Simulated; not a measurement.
# Cl6Sc2Cs2, r2SCAN: a self-consistent calculation at fixed positions

Program: an electronic-structure code (development build), plane waves with its own PAW datasets. The cell is strained, with displaced atoms. It was generated, and needn't be a real material.

## Input

Lengths are in Å, energies in eV and positions fractional. Keys for the starting density, mixing and convergence are left out.

```yaml
crystal:
  lattice:
    - [7.423456, -0.02539, -0.007187]
    - [-3.733716, 6.380478, 0.062395]
    - [-0.005911, 0.055843, 6.016297]
  atoms:
    - { symbol: Cl, position: [0.164644, 0.842294, 0.247598] }
    - { symbol: Cl, position: [0.322871, 0.162508, 0.745004] }
    - { symbol: Cl, position: [0.162004, 0.31762, 0.245056] }
    - { symbol: Cl, position: [0.833412, 0.156494, 0.746798] }
    - { symbol: Cl, position: [0.681505, 0.836586, 0.2578] }
    - { symbol: Cl, position: [0.837962, 0.672402, 0.743013] }
    - { symbol: Sc, position: [0.998943, 0.999916, 0.999401] }
    - { symbol: Sc, position: [0.998321, 0.999724, 0.498672] }
    - { symbol: Cs, position: [0.328481, 0.667567, 0.75377] }
    - { symbol: Cs, position: [0.66168, 0.331728, 0.251805] }
kpoints:
  mp_grid: { grid: [3, 3, 3], shift: [0.5, 0.0, 0.0] }
magnetization:
  spin_polarized: false
scf:
  occupations: { method: gaussian, width: 0.0642 }
  lower_state_search: "off"
hamiltonian:
  pseudopotentials: { kind: paw }
  xc: r2scan
basis:
  ecutwfc: 500
```

## Result

- Free energy: -22177.1380 eV per cell, -2217.7138 eV per atom (its zero depends on the PAW datasets)
- Energy extrapolated to zero smearing: -22177.1380 eV per cell
- Valence electrons: 82
- k-points at the start of the run: 14
- Spin: not polarised

Electrons near each atom are the smooth valence density's integral over a sphere (radii in Å: Cl 1.28, Sc 1.40, Cs 1.40). The spheres may overlap, only waves up to 11 Å⁻¹ are summed, and the values aren't ionic charges.

| Atom | Electrons |
|---|---|
| Cl 1 | 6.29 |
| Cl 2 | 6.29 |
| Cl 3 | 6.30 |
| Cl 4 | 6.28 |
| Cl 5 | 6.30 |
| Cl 6 | 6.28 |
| Sc 7 | 9.71 |
| Sc 8 | 9.74 |
| Cs 9 | 6.68 |
| Cs 10 | 6.68 |

Long-wave Fourier components of the smooth valence density, as its integral over the cell times exp(-iG·r), in electrons:

| h k l | d, Å | Re | Im |
|---|---|---|---|
| 1 -1 0 | 6.432 | 19.8 | -0.40 |
| 1 0 0 | 6.394 | 19.4 | 0.06 |
| 0 1 0 | 6.367 | 19.8 | -0.12 |
| 0 0 1 | 6.016 | -0.51 | -0.04 |
| 1 -1 -1 | 4.418 | 0.50 | 0.95 |
| 0 1 1 | 4.413 | -1.01 | -0.42 |
| 1 0 1 | 4.398 | 0.62 | -0.72 |
| 1 -1 1 | 4.370 | -1.03 | -0.50 |
| 1 0 -1 | 4.365 | -0.40 | -0.81 |
| 0 1 -1 | 4.333 | 0.50 | 0.16 |
| 2 -1 0 | 3.712 | 14.5 | 0.66 |
| 1 -2 0 | 3.696 | 14.5 | 0.72 |
| 1 1 0 | 3.674 | 14.3 | 0.33 |
| 2 -2 0 | 3.216 | -0.87 | 0.31 |

This state isn't known to be the ground state.
